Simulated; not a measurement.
# Cl10Li2Tm4, PBE: a self-consistent calculation at fixed positions

Program: an electronic-structure code (development build), plane waves with its own PAW datasets. The cell is strained, with displaced atoms. It was generated, and needn't be a real material.

## Input

Lengths are in Å, energies in eV and positions fractional. Keys for the starting density, mixing and convergence are left out.

```yaml
crystal:
  lattice:
    - [0.202766, 6.57989, 0.137679]
    - [7.74358, -3.051739, -0.145428]
    - [0.779671, -0.129066, -6.929304]
  atoms:
    - { symbol: Cl, position: [0.280775, 0.446377, 0.684446] }
    - { symbol: Cl, position: [0.842538, 0.549702, 0.825658] }
    - { symbol: Cl, position: [0.724167, 0.55943, 0.326056] }
    - { symbol: Cl, position: [0.152404, 0.444945, 0.194503] }
    - { symbol: Cl, position: [0.534388, 0.819581, 0.915463] }
    - { symbol: Cl, position: [0.715163, 0.184454, 0.574085] }
    - { symbol: Cl, position: [0.468572, 0.19961, 0.07702] }
    - { symbol: Cl, position: [0.288977, 0.821666, 0.441022] }
    - { symbol: Cl, position: [0.072791, 0.982936, 0.751149] }
    - { symbol: Cl, position: [0.926066, 0.009319, 0.248627] }
    - { symbol: Li, position: [0.495188, 0.50293, 0.994072] }
    - { symbol: Li, position: [0.998657, 0.500003, 0.494815] }
    - { symbol: Tm, position: [0.653913, 0.779305, 0.572617] }
    - { symbol: Tm, position: [0.884677, 0.191573, 0.954168] }
    - { symbol: Tm, position: [0.3353, 0.212561, 0.444031] }
    - { symbol: Tm, position: [0.128523, 0.795335, 0.074289] }
kpoints:
  mp_grid: { grid: [3, 3, 3], shift: [0.5, 0.0, 0.0] }
magnetization:
  spin_polarized: false
scf:
  occupations: { method: fermi_dirac }
  lower_state_search: "off"
hamiltonian:
  pseudopotentials: { kind: paw }
  xc: pbe
basis:
  ecutwfc: 420
```

## Result

- Free energy: -62883.6828 eV per cell, -3930.2302 eV per atom (its zero depends on the PAW datasets)
- Energy extrapolated to zero smearing: -62882.9689 eV per cell
- Valence electrons: 168
- k-points at the start of the run: 14
- Spin: not polarised

Electrons near each atom are the smooth valence density's integral over a sphere (radii in Å: Cl 1.28, Li 1.40, Tm 1.40). The spheres may overlap, only waves up to 11 Å⁻¹ are summed, and the values aren't ionic charges.

| Atom | Electrons |
|---|---|
| Cl 1 | 6.27 |
| Cl 2 | 6.26 |
| Cl 3 | 6.27 |
| Cl 4 | 6.27 |
| Cl 5 | 6.28 |
| Cl 6 | 6.26 |
| Cl 7 | 6.25 |
| Cl 8 | 6.28 |
| Cl 9 | 6.29 |
| Cl 10 | 6.34 |
| Li 11 | 2.71 |
| Li 12 | 2.85 |
| Tm 13 | 20.88 |
| Tm 14 | 20.90 |
| Tm 15 | 20.85 |
| Tm 16 | 20.86 |

Long-wave Fourier components of the smooth valence density, as its integral over the cell times exp(-iG·r), in electrons:

| h k l | d, Å | Re | Im |
|---|---|---|---|
| 0 1 0 | 7.774 | 15.9 | 0.76 |
| 0 0 1 | 6.917 | -0.45 | -0.77 |
| 1 0 0 | 6.197 | 8.20 | -1.66 |
| 1 -1 0 | 5.911 | 10.9 | 1.35 |
| 0 1 1 | 5.516 | 0.78 | -0.62 |
| 0 1 -1 | 4.877 | 6.84 | -0.60 |
| 1 -1 -1 | 4.698 | -8.31 | -0.61 |
| 1 0 1 | 4.634 | 14.7 | -2.66 |
| 1 0 -1 | 4.597 | 57.5 | 5.60 |
| 1 -1 1 | 4.314 | -51.9 | 5.30 |
| 1 1 0 | 4.205 | 0.21 | -1.88 |
| 1 -2 0 | 3.944 | -3.18 | 4.08 |
| 0 2 0 | 3.887 | -46.1 | -2.63 |
| 1 1 1 | 3.714 | 62.8 | -1.44 |

This state isn't known to be the ground state.
